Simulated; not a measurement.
# GeBaC6, BLYP: a self-consistent calculation at fixed positions

Program: an electronic-structure code (development build), plane waves with its own PAW datasets. The cell is a known structure type with other elements put in, at an estimated volume. It was generated, and needn't be a real material.

## Input

Lengths are in Å, energies in eV and positions fractional. Keys for the starting density, mixing and convergence are left out.

```yaml
crystal:
  lattice:
    - [4.493325, 0.0, 0.0]
    - [-0.626907, 4.449378, 0.0]
    - [-0.626907, -0.721425, 4.390499]
  atoms:
    - { symbol: Ge, position: [0.0, 0.0, 0.0] }
    - { symbol: Ba, position: [0.5, 0.5, 0.5] }
    - { symbol: C, position: [0.741, 0.741, 0.086] }
    - { symbol: C, position: [0.086, 0.741, 0.741] }
    - { symbol: C, position: [0.741, 0.086, 0.741] }
    - { symbol: C, position: [0.259, 0.259, 0.914] }
    - { symbol: C, position: [0.259, 0.914, 0.259] }
    - { symbol: C, position: [0.914, 0.259, 0.259] }
kpoints:
  mp_grid: { grid: [4, 4, 4], shift: [0.0, 0.0, 0.0] }
magnetization:
  spin_polarized: false
scf:
  occupations: { method: gaussian, width: 0.0711 }
  lower_state_search: "off"
hamiltonian:
  pseudopotentials: { kind: paw }
  xc: blyp
basis:
  ecutwfc: 420
```

## Result

- Free energy: -11747.4041 eV per cell, -1468.4255 eV per atom (its zero depends on the PAW datasets)
- Energy extrapolated to zero smearing: -11747.3983 eV per cell
- Valence electrons: 48
- k-points at the start of the run: 13
- Spin: not polarised

Electrons near each atom are the smooth valence density's integral over a sphere (radii in Å: Ge 1.40, Ba 1.40, C 1.06). The spheres may overlap, only waves up to 11 Å⁻¹ are summed, and the values aren't ionic charges.

| Atom | Electrons |
|---|---|
| Ge 1 | 17.41 |
| Ba 2 | 7.69 |
| C 3 | 3.72 |
| C 4 | 3.72 |
| C 5 | 3.72 |
| C 6 | 3.72 |
| C 7 | 3.72 |
| C 8 | 3.72 |

Long-wave Fourier components of the smooth valence density, as its integral over the cell times exp(-iG·r), in electrons:

| h k l | d, Å | Re | Im |
|---|---|---|---|
| 0 0 1 | 4.391 | 10.0 | 0.00 |
| 1 0 0 | 4.391 | 10.0 | 0.00 |
| 0 1 0 | 4.391 | 10.0 | 0.00 |
| 1 0 -1 | 3.392 | 13.9 | 0.00 |
| 0 1 -1 | 3.392 | 13.9 | 0.00 |
| 1 -1 0 | 3.392 | 13.9 | 0.00 |
| 0 1 1 | 2.880 | 12.3 | 0.00 |
| 1 0 1 | 2.880 | 12.3 | 0.00 |
| 1 1 0 | 2.880 | 12.3 | 0.00 |
| 1 1 -1 | 2.684 | 10.1 | 0.00 |
| 1 -1 1 | 2.684 | 10.1 | 0.00 |
| 1 -1 -1 | 2.684 | 10.1 | 0.00 |
| 1 1 1 | 2.203 | -1.49 | 0.00 |
| 0 0 2 | 2.195 | 5.04 | 0.00 |

This state isn't known to be the ground state.
